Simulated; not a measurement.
# Nd2Pb6, PBE: a self-consistent calculation at fixed positions

Program: an electronic-structure code (development build), plane waves with its own PAW datasets. The cell matches entry 1523882 of the Crystallography Open Database, at 0.980 times its volume per atom.

## Input

Lengths are in Å, energies in eV and positions fractional. Keys for the starting density, mixing and convergence are left out.

```yaml
crystal:
  lattice:
    - [4.81860137, 0.0, 4.81860137]
    - [0.0, 4.81860137, 0.0]
    - [4.81860137, 0.0, -4.81860137]
  atoms:
    - { symbol: Nd, position: [0.0, 0.0, 0.0], spin: 3.0 }
    - { symbol: Nd, position: [0.5, 0.0, 0.5], spin: -3.0 }
    - { symbol: Pb, position: [0.25, 0.5, 0.75], spin: 0.0 }
    - { symbol: Pb, position: [0.75, 0.5, 0.25], spin: 0.0 }
    - { symbol: Pb, position: [0.0, 0.0, 0.5], spin: 0.0 }
    - { symbol: Pb, position: [0.5, 0.0, 0.0], spin: 0.0 }
    - { symbol: Pb, position: [0.25, 0.5, 0.25], spin: 0.0 }
    - { symbol: Pb, position: [0.75, 0.5, 0.75], spin: 0.0 }
kpoints:
  mp_grid: { grid: [3, 4, 3], shift: [0.0, 0.5, 0.0] }
magnetization:
  spin_polarized: true
scf:
  occupations: { method: gaussian, width: 0.0323 }
hamiltonian:
  pseudopotentials: { kind: paw }
  xc: pbe
basis:
  ecutwfc: 420
```

## Result

- Free energy: -86103.6760 eV per cell, -10762.9595 eV per atom (its zero depends on the PAW datasets)
- Energy extrapolated to zero smearing: -86103.6744 eV per cell
- Valence electrons: 112
- k-points at the start of the run: 18 (the crystal's symmetry wasn't imposed)
- Spin: collinear
- Total spin moment of the cell: about 0.0 μB

Electrons near each atom are the smooth valence density's integral over a sphere (radii in Å: Nd 1.40, Pb 1.40). The spheres may overlap, only waves up to 11 Å⁻¹ are summed, and the values aren't ionic charges. The spin moments are the program's own, from other spheres that don't overlap.

| Atom | Electrons | Spin moment, μB |
|---|---|---|
| Nd 1 | 11.60 | 3.47 |
| Nd 2 | 11.60 | -3.47 |
| Pb 3 | 12.08 | 0.00 |
| Pb 4 | 12.08 | 0.00 |
| Pb 5 | 12.08 | 0.00 |
| Pb 6 | 12.08 | 0.00 |
| Pb 7 | 12.08 | 0.00 |
| Pb 8 | 12.08 | 0.00 |

Long-wave Fourier components of the smooth valence density, as its integral over the cell times exp(-iG·r), in electrons:

| h k l | d, Å | Re | Im |
|---|---|---|---|
| 0 1 0 | 4.819 | -1.22 | 0.00 |
| 1 0 1 | 4.819 | -1.22 | 0.00 |
| 1 0 -1 | 4.819 | -1.22 | 0.00 |
| 0 0 2 | 3.407 | -1.82 | 0.00 |
| 1 1 1 | 3.407 | -1.80 | 0.00 |
| 1 1 -1 | 3.407 | -1.80 | 0.00 |
| 1 -1 1 | 3.407 | -1.80 | 0.00 |
| 1 -1 -1 | 3.407 | -1.80 | 0.00 |
| 2 0 0 | 3.407 | -1.83 | 0.00 |
| 0 1 2 | 2.782 | 53.1 | 0.00 |
| 0 1 -2 | 2.782 | 53.1 | 0.00 |
| 2 1 0 | 2.782 | 53.1 | 0.00 |
| 2 -1 0 | 2.782 | 53.1 | 0.00 |
| 0 2 0 | 2.409 | 43.8 | 0.00 |

This state isn't known to be the ground state. An open f shell has many self-consistent states, and a run often ends in a higher one.
